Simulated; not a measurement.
# O2TbRb, HSE06: a self-consistent calculation at fixed positions

Program: an electronic-structure code (development build), plane waves with its own PAW datasets. The cell is a known structure type with other elements put in, at an estimated volume. It was generated, and needn't be a real material.

## Input

Lengths are in Å, energies in eV and positions fractional. Keys for the starting density, mixing and convergence are left out.

```yaml
crystal:
  lattice:
    - [1.757953, 3.044857, 0.0]
    - [-1.757953, 3.044857, 0.0]
    - [0.0, -2.029904, 6.609362]
  atoms:
    - { symbol: O, position: [0.223, 0.223, 0.669] }
    - { symbol: O, position: [0.777, 0.777, 0.331] }
    - { symbol: Tb, position: [0.5, 0.5, 0.5], spin: 6.0 }
    - { symbol: Rb, position: [0.0, 0.0, 0.0] }
kpoints:
  mp_grid: { grid: [6, 6, 3], shift: [0, 0, 0] }
magnetization:
  spin_polarized: true
scf:
  occupations: { method: fermi_dirac }
hamiltonian:
  pseudopotentials: { kind: paw }
  xc: hse06
basis:
  ecutwfc: 420
```

## Result

- Free energy: -14355.5564 eV per cell, -3588.8891 eV per atom (its zero depends on the PAW datasets)
- Energy extrapolated to zero smearing: -14355.5564 eV per cell
- Valence electrons: 40
- k-points at the start of the run: 34
- Spin: collinear
- Total spin moment of the cell: about 6.0 μB

Electrons near each atom are the smooth valence density's integral over a sphere (radii in Å: O 0.95, Tb 1.40, Rb 1.40). The spheres may overlap, only waves up to 11 Å⁻¹ are summed, and the values aren't ionic charges. The spin moments are the program's own, from other spheres that don't overlap.

| Atom | Electrons | Spin moment, μB |
|---|---|---|
| O 1 | 5.71 | -0.01 |
| O 2 | 5.71 | -0.01 |
| Tb 3 | 16.82 | 5.92 |
| Rb 4 | 7.50 | 0.00 |

Long-wave Fourier components of the smooth valence density, as its integral over the cell times exp(-iG·r), in electrons:

| h k l | d, Å | Re | Im |
|---|---|---|---|
| 0 0 1 | 6.609 | -15.0 | 0.00 |
| 0 0 2 | 3.305 | 11.8 | 0.00 |
| 0 1 0 | 3.010 | -5.75 | 0.00 |
| 1 0 0 | 3.010 | -5.75 | 0.00 |
| 1 1 -1 | 3.010 | -5.75 | 0.00 |
| 0 1 -1 | 2.911 | 6.71 | 0.00 |
| 1 0 -1 | 2.911 | 6.71 | 0.00 |
| 1 1 0 | 2.911 | 6.71 | 0.00 |
| 0 1 1 | 2.595 | 20.1 | 0.00 |
| 1 0 1 | 2.595 | 20.1 | 0.00 |
| 1 1 -2 | 2.595 | 20.1 | 0.00 |
| 0 1 -2 | 2.415 | -0.89 | 0.00 |
| 1 0 -2 | 2.415 | -0.89 | 0.00 |
| 1 1 1 | 2.415 | -0.89 | 0.00 |

This state isn't known to be the ground state. A hybrid can settle in a wrong state on a partly filled d or f shell, so these values are doubtful.
